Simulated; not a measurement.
# Pr4Pd4Sn4, r2SCAN: a self-consistent calculation at fixed positions

Program: an electronic-structure code (development build), plane waves with its own PAW datasets. The cell matches entry 1522795 of the Crystallography Open Database, at 1.019 times its volume per atom.

## Input

Lengths are in Å, energies in eV and positions fractional. Keys for the starting density, mixing and convergence are left out.

```yaml
crystal:
  lattice:
    - [7.521737, 0.0, 0.0]
    - [0.0, 4.709261, 0.0]
    - [0.0, 0.0, 8.028888]
  atoms:
    - { symbol: Pr, position: [0.0, 0.25, 0.7] }
    - { symbol: Pr, position: [0.5, 0.75, 0.2] }
    - { symbol: Pr, position: [0.5, 0.25, 0.8] }
    - { symbol: Pr, position: [0.0, 0.75, 0.3] }
    - { symbol: Pd, position: [0.199, 0.25, 0.09] }
    - { symbol: Pd, position: [0.301, 0.75, 0.59] }
    - { symbol: Pd, position: [0.699, 0.25, 0.41] }
    - { symbol: Pd, position: [0.801, 0.75, 0.91] }
    - { symbol: Sn, position: [0.301, 0.25, 0.41] }
    - { symbol: Sn, position: [0.199, 0.75, 0.91] }
    - { symbol: Sn, position: [0.801, 0.25, 0.09] }
    - { symbol: Sn, position: [0.699, 0.75, 0.59] }
kpoints:
  mp_grid: { grid: [3, 4, 3], shift: [0.0, 0.0, 0.0] }
magnetization:
  spin_polarized: false
scf:
  occupations: { method: fermi_dirac, width: 0.0137 }
  lower_state_search: standard
hamiltonian:
  pseudopotentials: { kind: paw }
  xc: r2scan
basis:
  ecutwfc: 500
```

## Result

- Free energy: -79897.4222 eV per cell, -6658.1185 eV per atom (its zero depends on the PAW datasets)
- Energy extrapolated to zero smearing: -79897.4077 eV per cell
- Valence electrons: 180
- k-points at the start of the run: 12
- Spin: not polarised

Electrons near each atom are the smooth valence density's integral over a sphere (radii in Å: Pr 1.40, Pd 1.40, Sn 1.40). The spheres may overlap, only waves up to 11 Å⁻¹ are summed, and the values aren't ionic charges.

| Atom | Electrons |
|---|---|
| Pr 1 | 10.35 |
| Pr 2 | 10.35 |
| Pr 3 | 10.35 |
| Pr 4 | 10.35 |
| Pd 5 | 17.34 |
| Pd 6 | 17.34 |
| Pd 7 | 17.34 |
| Pd 8 | 17.34 |
| Sn 9 | 12.42 |
| Sn 10 | 12.42 |
| Sn 11 | 12.42 |
| Sn 12 | 12.42 |

Long-wave Fourier components of the smooth valence density, as its integral over the cell times exp(-iG·r), in electrons:

| h k l | d, Å | Re | Im |
|---|---|---|---|
| 1 0 1 | 5.489 | 17.1 | 0.00 |
| 1 0 -1 | 5.489 | 17.1 | 0.00 |
| 0 1 1 | 4.062 | -22.4 | 0.00 |
| 0 1 -1 | 4.062 | 22.4 | 0.00 |
| 0 0 2 | 4.014 | 16.0 | 0.00 |
| 2 0 0 | 3.761 | -45.6 | 0.00 |
| 1 1 1 | 3.574 | -12.2 | 0.00 |
| 1 1 -1 | 3.574 | -12.2 | 0.00 |
| 1 -1 1 | 3.574 | 12.2 | 0.00 |
| 1 -1 -1 | 3.574 | 12.2 | 0.00 |
| 1 0 2 | 3.542 | -13.1 | 0.00 |
| 1 0 -2 | 3.542 | 13.1 | 0.00 |
| 2 0 1 | 3.406 | -4.71 | 0.00 |
| 2 0 -1 | 3.406 | 4.71 | 0.00 |

This state isn't known to be the ground state.
